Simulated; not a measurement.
# Bi2Pb2O2, r2SCAN: a self-consistent calculation at fixed positions

Program: an electronic-structure code (development build), plane waves with its own PAW datasets. The cell is a known structure type with other elements put in, at an estimated volume. It was generated, and needn't be a real material.

## Input

Lengths are in Å, energies in eV and positions fractional. Keys for the starting density, mixing and convergence are left out.

```yaml
crystal:
  lattice:
    - [4.060405, 0.0, 0.0]
    - [0.0, 4.060405, 0.0]
    - [0.0, 0.0, 7.43424]
  atoms:
    - { symbol: Bi, position: [0.25, 0.25, 0.6348] }
    - { symbol: Bi, position: [0.75, 0.75, 0.3652] }
    - { symbol: Pb, position: [0.25, 0.25, 0.17081] }
    - { symbol: Pb, position: [0.75, 0.75, 0.82919] }
    - { symbol: O, position: [0.75, 0.25, 0.0] }
    - { symbol: O, position: [0.25, 0.75, 0.0] }
kpoints:
  mp_grid: { grid: [5, 5, 3], shift: [0.0, 0.0, 0.5] }
magnetization:
  spin_polarized: false
scf:
  occupations: { method: fermi_dirac }
  lower_state_search: "off"
hamiltonian:
  pseudopotentials: { kind: paw }
  xc: r2scan
basis:
  ecutwfc: 500
```

## Result

- Free energy: -49797.4805 eV per cell, -8299.5801 eV per atom (its zero depends on the PAW datasets)
- Energy extrapolated to zero smearing: -49797.4223 eV per cell
- Valence electrons: 70
- k-points at the start of the run: 12
- Spin: not polarised

Electrons near each atom are the smooth valence density's integral over a sphere (radii in Å: Bi 1.40, Pb 1.40, O 0.95). The spheres may overlap, only waves up to 11 Å⁻¹ are summed, and the values aren't ionic charges.

| Atom | Electrons |
|---|---|
| Bi 1 | 12.78 |
| Bi 2 | 12.78 |
| Pb 3 | 11.98 |
| Pb 4 | 11.98 |
| O 5 | 5.60 |
| O 6 | 5.60 |

Long-wave Fourier components of the smooth valence density, as its integral over the cell times exp(-iG·r), in electrons:

| h k l | d, Å | Re | Im |
|---|---|---|---|
| 0 0 1 | 7.434 | 5.78 | 0.00 |
| 0 0 2 | 3.717 | -2.12 | 0.00 |
| 0 1 1 | 3.563 | -1.54 | 0.00 |
| 0 1 -1 | 3.563 | 1.54 | 0.00 |
| 1 0 1 | 3.563 | -1.54 | 0.00 |
| 1 0 -1 | 3.563 | 1.54 | 0.00 |
| 1 1 0 | 2.871 | -20.4 | 0.00 |
| 1 -1 0 | 2.871 | 20.4 | 0.00 |
| 0 1 2 | 2.742 | -25.4 | 0.00 |
| 0 1 -2 | 2.742 | 25.4 | 0.00 |
| 1 0 2 | 2.742 | -25.4 | 0.00 |
| 1 0 -2 | 2.742 | 25.4 | 0.00 |
| 1 1 1 | 2.678 | 11.2 | 0.00 |
| 1 1 -1 | 2.678 | 11.2 | 0.00 |

This state isn't known to be the ground state.
